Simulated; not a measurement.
# Rb2NaCrF6, PBE +U: a self-consistent calculation at fixed positions

Program: an electronic-structure code (development build), plane waves with its own PAW datasets. The cell matches entry 1532266 of the Crystallography Open Database, at 0.974 times its volume per atom.

## Input

Lengths are in Å, energies in eV and positions fractional. Keys for the starting density, mixing and convergence are left out.

```yaml
crystal:
  lattice:
    - [0.0, 4.17183903, 4.17183903]
    - [4.17183903, 0.0, 4.17183903]
    - [4.17183903, 4.17183903, 0.0]
  atoms:
    - { symbol: Rb, position: [0.25, 0.25, 0.25] }
    - { symbol: Rb, position: [0.75, 0.75, 0.75] }
    - { symbol: Na, position: [0.5, 0.5, 0.5] }
    - { symbol: Cr, position: [0.0, 0.0, 0.0] }
    - { symbol: F, position: [0.77, 0.23, 0.23] }
    - { symbol: F, position: [0.23, 0.77, 0.23] }
    - { symbol: F, position: [0.23, 0.77, 0.77] }
    - { symbol: F, position: [0.77, 0.23, 0.77] }
    - { symbol: F, position: [0.23, 0.23, 0.77] }
    - { symbol: F, position: [0.77, 0.77, 0.23] }
kpoints:
  mp_grid: { grid: [4, 4, 4], shift: [0.0, 0.0, 0.0] }
magnetization:
  spin_polarized: true
scf:
  occupations: { method: methfessel_paxton, width: 0.0565 }
hamiltonian:
  pseudopotentials: { kind: paw }
  xc: pbe
  hubbard:
    projectors: all-electron-ortho-atomic
    sites: [{ species: Cr, l: d, u_eff: 5.36 }]
basis:
  ecutwfc: 420
```

## Result

- Free energy: -16257.8755 eV per cell, -1625.7876 eV per atom (its zero depends on the PAW datasets)
- Energy extrapolated to zero smearing: -16257.8755 eV per cell
- Valence electrons: 83
- k-points at the start of the run: 8
- Spin: collinear
- Total spin moment of the cell: about 3.0 μB

Electrons near each atom are the smooth valence density's integral over a sphere (radii in Å: Rb 1.40, Na 1.40, Cr 1.40, F 0.96). The spheres may overlap, only waves up to 11 Å⁻¹ are summed, and the values aren't ionic charges. The spin moments are the program's own, from other spheres that don't overlap.

| Atom | Electrons | Spin moment, μB |
|---|---|---|
| Rb 1 | 7.48 | 0.00 |
| Rb 2 | 7.48 | 0.00 |
| Na 3 | 8.50 | 0.00 |
| Cr 4 | 14.21 | 2.42 |
| F 5 | 6.74 | 0.00 |
| F 6 | 6.74 | 0.00 |
| F 7 | 6.74 | 0.00 |
| F 8 | 6.74 | 0.00 |
| F 9 | 6.74 | 0.00 |
| F 10 | 6.74 | 0.00 |

Eigenvalues of the Hubbard occupation matrices (spin up; spin down):

- Cr 4 3d: 0.25 0.25 0.98 0.98 0.98; 0.08 0.08 0.08 0.19 0.19

Long-wave Fourier components of the smooth valence density, as its integral over the cell times exp(-iG·r), in electrons:

| h k l | d, Å | Re | Im |
|---|---|---|---|
| 0 0 1 | 4.817 | 8.55 | 0.00 |
| 0 1 0 | 4.817 | 8.55 | 0.00 |
| 1 0 0 | 4.817 | 8.55 | 0.00 |
| 1 1 1 | 4.817 | 8.55 | 0.00 |
| 0 1 1 | 4.172 | 19.6 | 0.00 |
| 1 0 1 | 4.172 | 19.6 | 0.00 |
| 1 1 0 | 4.172 | 19.6 | 0.00 |
| 0 1 -1 | 2.950 | 13.6 | 0.00 |
| 1 0 -1 | 2.950 | 13.6 | 0.00 |
| 1 1 2 | 2.950 | 13.6 | 0.00 |
| 1 2 1 | 2.950 | 13.6 | 0.00 |
| 1 -1 0 | 2.950 | 13.6 | 0.00 |
| 2 1 1 | 2.950 | 13.6 | 0.00 |
| 0 1 2 | 2.516 | 0.80 | 0.00 |

This state isn't known to be the ground state.
